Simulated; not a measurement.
# Cu2Bi4S7K2, PBE: a self-consistent calculation at fixed positions

Program: an electronic-structure code (development build), plane waves with its own PAW datasets. The cell is a crystal's, with a point defect. It was generated, and needn't be a real material.

## Input

Lengths are in Å, energies in eV and positions fractional. Keys for the starting density, mixing and convergence are left out.

```yaml
crystal:
  lattice:
    - [3.907141, 0.020689, -0.002735]
    - [1.9182, -6.801744, -0.000296]
    - [0.009685, 0.002219, -13.801019]
  atoms:
    - { symbol: Cu, position: [0.15488, 0.707086, 0.518633] }
    - { symbol: Cu, position: [0.832923, 0.307846, 0.021217] }
    - { symbol: Bi, position: [0.336401, 0.243344, 0.812939] }
    - { symbol: Bi, position: [0.585211, 0.779354, 0.32014] }
    - { symbol: S, position: [0.24146, 0.491937, 0.362091] }
    - { symbol: S, position: [0.747404, 0.525337, 0.871968] }
    - { symbol: S, position: [0.245871, 0.470768, 0.630192] }
    - { symbol: S, position: [0.765657, 0.52981, 0.137444] }
    - { symbol: Bi, position: [0.662747, 0.690273, 0.701272] }
    - { symbol: Bi, position: [0.326389, 0.311903, 0.200284] }
    - { symbol: S, position: [0.974977, 0.971431, 0.76783] }
    - { symbol: S, position: [0.028255, 0.031829, 0.276142] }
    - { symbol: K, position: [0.052127, 0.793424, 0.994073] }
    - { symbol: K, position: [0.883406, 0.247108, 0.497874] }
    - { symbol: S, position: [0.548148, 0.882416, 0.513382] }
kpoints:
  mp_grid: { grid: [5, 3, 2], shift: [0.0, 0.0, 0.5] }
magnetization:
  spin_polarized: true
scf:
  occupations: { method: fermi_dirac }
hamiltonian:
  pseudopotentials: { kind: paw }
  xc: pbe
total_charge: -2
basis:
  ecutwfc: 420
```

## Result

- Free energy: -72213.3581 eV per cell, -4814.2239 eV per atom (its zero depends on the PAW datasets)
- Energy extrapolated to zero smearing: -72213.2564 eV per cell
- Valence electrons: 160
- k-points at the start of the run: 15
- Spin: collinear, with every site's spin moment under 0.01 μB

Electrons near each atom are the smooth valence density's integral over a sphere (radii in Å: Cu 1.40, Bi 1.40, S 1.32, K 1.40). The spheres may overlap, only waves up to 11 Å⁻¹ are summed, and the values aren't ionic charges.

| Atom | Electrons |
|---|---|
| Cu 1 | 18.86 |
| Cu 2 | 18.46 |
| Bi 3 | 12.77 |
| Bi 4 | 12.82 |
| S 5 | 5.44 |
| S 6 | 5.41 |
| S 7 | 5.51 |
| S 8 | 5.53 |
| Bi 9 | 12.84 |
| Bi 10 | 12.90 |
| S 11 | 5.35 |
| S 12 | 5.41 |
| K 13 | 7.87 |
| K 14 | 7.91 |
| S 15 | 5.48 |

Long-wave Fourier components of the smooth valence density, as its integral over the cell times exp(-iG·r), in electrons:

| h k l | d, Å | Re | Im |
|---|---|---|---|
| 0 0 1 | 13.801 | -6.54 | 0.33 |
| 0 0 2 | 6.901 | 4.86 | -1.86 |
| 0 1 0 | 6.812 | -22.0 | 3.87 |
| 0 1 -1 | 6.109 | 1.09 | -36.6 |
| 0 1 1 | 6.107 | -9.99 | -37.2 |
| 0 1 -2 | 4.848 | -5.16 | -7.36 |
| 0 1 2 | 4.847 | -7.54 | 15.2 |
| 0 0 3 | 4.600 | -3.44 | 0.11 |
| 0 1 -3 | 3.813 | 5.80 | 10.8 |
| 0 1 3 | 3.812 | -6.91 | 12.2 |
| 1 0 0 | 3.766 | 8.48 | -0.01 |
| 1 1 0 | 3.745 | 1.78 | -4.00 |
| 1 0 1 | 3.635 | 3.54 | 20.7 |
| 1 0 -1 | 3.632 | 6.50 | 17.1 |

This state isn't known to be the ground state.
